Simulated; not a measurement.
# Y2Ge2Al, a composed functional: a self-consistent calculation at fixed positions

Program: an electronic-structure code (development build), plane waves with its own PAW datasets. The cell is a crystal's, with a point defect. It was generated, and needn't be a real material.

## Input

Lengths are in Å, energies in eV and positions fractional. Keys for the starting density, mixing and convergence are left out.

```yaml
crystal:
  lattice:
    - [4.138775, 0.030762, -0.01789]
    - [2.029742, -5.410248, -0.038996]
    - [0.025461, -0.033186, -5.79341]
  atoms:
    - { symbol: "Y", position: [0.314554, 0.368069, 0.746745] }
    - { symbol: "Y", position: [0.707593, 0.597839, 0.250364] }
    - { symbol: Ge, position: [0.610127, 0.778633, 0.765919] }
    - { symbol: Ge, position: [0.40032, 0.194823, 0.235812] }
    - { symbol: Al, position: [0.011869, 0.007667, 0.49759] }
kpoints:
  mp_grid: { grid: [3, 2, 2], shift: [0, 0, 0] }
magnetization:
  spin_polarized: false
scf:
  occupations: { method: fermi_dirac, width: 0.0119 }
hamiltonian:
  pseudopotentials: { kind: paw }
  xc: { preset: r2scan0, exx: 0.053 }
basis:
  ecutwfc: 500
```

## Result

The hybrid ran on the mesh above. Its free energy and density were then corrected to a 5×4×3 mesh, by adding the change that an r2SCAN run showed between the two meshes.

- Free energy: -16867.3635 eV per cell, -3373.4727 eV per atom (its zero depends on the PAW datasets)
- Valence electrons: 53
- k-points at the start of the run: 8
- Spin: not polarised

Electrons near each atom are the smooth valence density's integral over a sphere (radii in Å: Y 1.40, Ge 1.40, Al 1.40). The spheres may overlap, only waves up to 11 Å⁻¹ are summed, and the values aren't ionic charges.

| Atom | Electrons |
|---|---|
| Y 1 | 8.80 |
| Y 2 | 8.77 |
| Ge 3 | 12.91 |
| Ge 4 | 12.98 |
| Al 5 | 1.89 |

Long-wave Fourier components of the smooth valence density, as the integral over the cell of the density times exp(-iG·r), in electrons:

| h k l | d, Å | Re | Im |
|---|---|---|---|
| 0 0 1 | 5.793 | 0.20 | -0.03 |
| 0 1 0 | 5.425 | -4.20 | -0.92 |
| 0 1 1 | 3.982 | -12.9 | -0.51 |
| 0 1 -1 | 3.938 | 12.1 | 1.18 |
| 1 0 0 | 3.886 | -20.8 | 0.79 |
| 1 1 0 | 3.848 | -21.5 | -1.22 |
| 1 0 1 | 3.233 | -3.90 | -0.06 |
| 1 1 1 | 3.223 | -0.28 | 0.10 |
| 1 0 -1 | 3.221 | -0.26 | 0.56 |
| 1 1 -1 | 3.187 | -3.89 | -0.38 |
| 0 0 2 | 2.897 | -28.0 | 0.01 |
| 1 -1 0 | 2.743 | 15.4 | -2.27 |
| 0 2 0 | 2.712 | -14.0 | -2.38 |
| 1 2 0 | 2.703 | 15.2 | 2.06 |

This state isn't known to be the ground state.
